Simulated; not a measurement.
# Zn5V4, PBE: a self-consistent calculation at fixed positions

Program: an electronic-structure code (development build), plane waves with its own PAW datasets. The cell matches entry 1528038 of the Crystallography Open Database, at 1.013 times its volume per atom.

## Input

Lengths are in Å, energies in eV and positions fractional. Keys for the starting density, mixing and convergence are left out.

```yaml
crystal:
  lattice:
    - [0.0, 0.0, 3.238283]
    - [4.474737, -4.474737, 1.619142]
    - [4.474737, 4.474737, -1.619142]
  atoms:
    - { symbol: Zn, position: [0.328, 0.0, 0.656] }
    - { symbol: Zn, position: [0.328, 0.344, 0.0] }
    - { symbol: Zn, position: [0.672, 1.0, 0.344] }
    - { symbol: Zn, position: [0.672, 0.656, 0.0] }
    - { symbol: V, position: [0.0, 0.348, 0.348] }
    - { symbol: V, position: [0.348, 0.652, 0.348] }
    - { symbol: V, position: [0.0, 0.652, 0.652] }
    - { symbol: V, position: [0.652, 0.348, 0.652] }
    - { symbol: Zn, position: [0.0, 0.0, 0.0] }
kpoints:
  mp_grid: { grid: [6, 3, 3], shift: [0.5, 0.5, 0.5] }
magnetization:
  spin_polarized: false
scf:
  occupations: { method: fermi_dirac }
  lower_state_search: "off"
hamiltonian:
  pseudopotentials: { kind: paw }
  xc: pbe
basis:
  ecutwfc: 420
```

## Result

- Free energy: -28245.2856 eV per cell, -3138.3651 eV per atom (its zero depends on the PAW datasets)
- Energy extrapolated to zero smearing: -28245.1771 eV per cell
- Valence electrons: 112
- k-points at the start of the run: 18
- Spin: not polarised

Electrons near each atom are the smooth valence density's integral over a sphere (radii in Å: Zn 1.40, V 1.40). The spheres may overlap, only waves up to 11 Å⁻¹ are summed, and the values aren't ionic charges.

| Atom | Electrons |
|---|---|
| Zn 1 | 11.50 |
| Zn 2 | 11.50 |
| Zn 3 | 11.50 |
| Zn 4 | 11.50 |
| V 5 | 12.38 |
| V 6 | 12.38 |
| V 7 | 12.38 |
| V 8 | 12.38 |
| Zn 9 | 11.32 |

Long-wave Fourier components of the smooth valence density, as its integral over the cell times exp(-iG·r), in electrons:

| h k l | d, Å | Re | Im |
|---|---|---|---|
| 0 0 1 | 6.328 | -6.29 | 0.00 |
| 0 1 0 | 6.328 | -6.29 | 0.00 |
| 0 1 -1 | 4.475 | 1.68 | 0.00 |
| 0 1 1 | 4.475 | 1.68 | 0.00 |
| 0 0 2 | 3.164 | 8.12 | 0.00 |
| 0 2 0 | 3.164 | 8.12 | 0.00 |
| 1 0 0 | 3.045 | -0.46 | 0.00 |
| 1 0 -1 | 3.045 | -0.46 | 0.00 |
| 1 1 -1 | 3.045 | -0.46 | 0.00 |
| 1 1 0 | 3.045 | -0.46 | 0.00 |
| 0 1 -2 | 2.830 | -1.07 | 0.00 |
| 0 2 -1 | 2.830 | -1.07 | 0.00 |
| 0 1 2 | 2.830 | -1.07 | 0.00 |
| 0 2 1 | 2.830 | -1.07 | 0.00 |

This state isn't known to be the ground state.
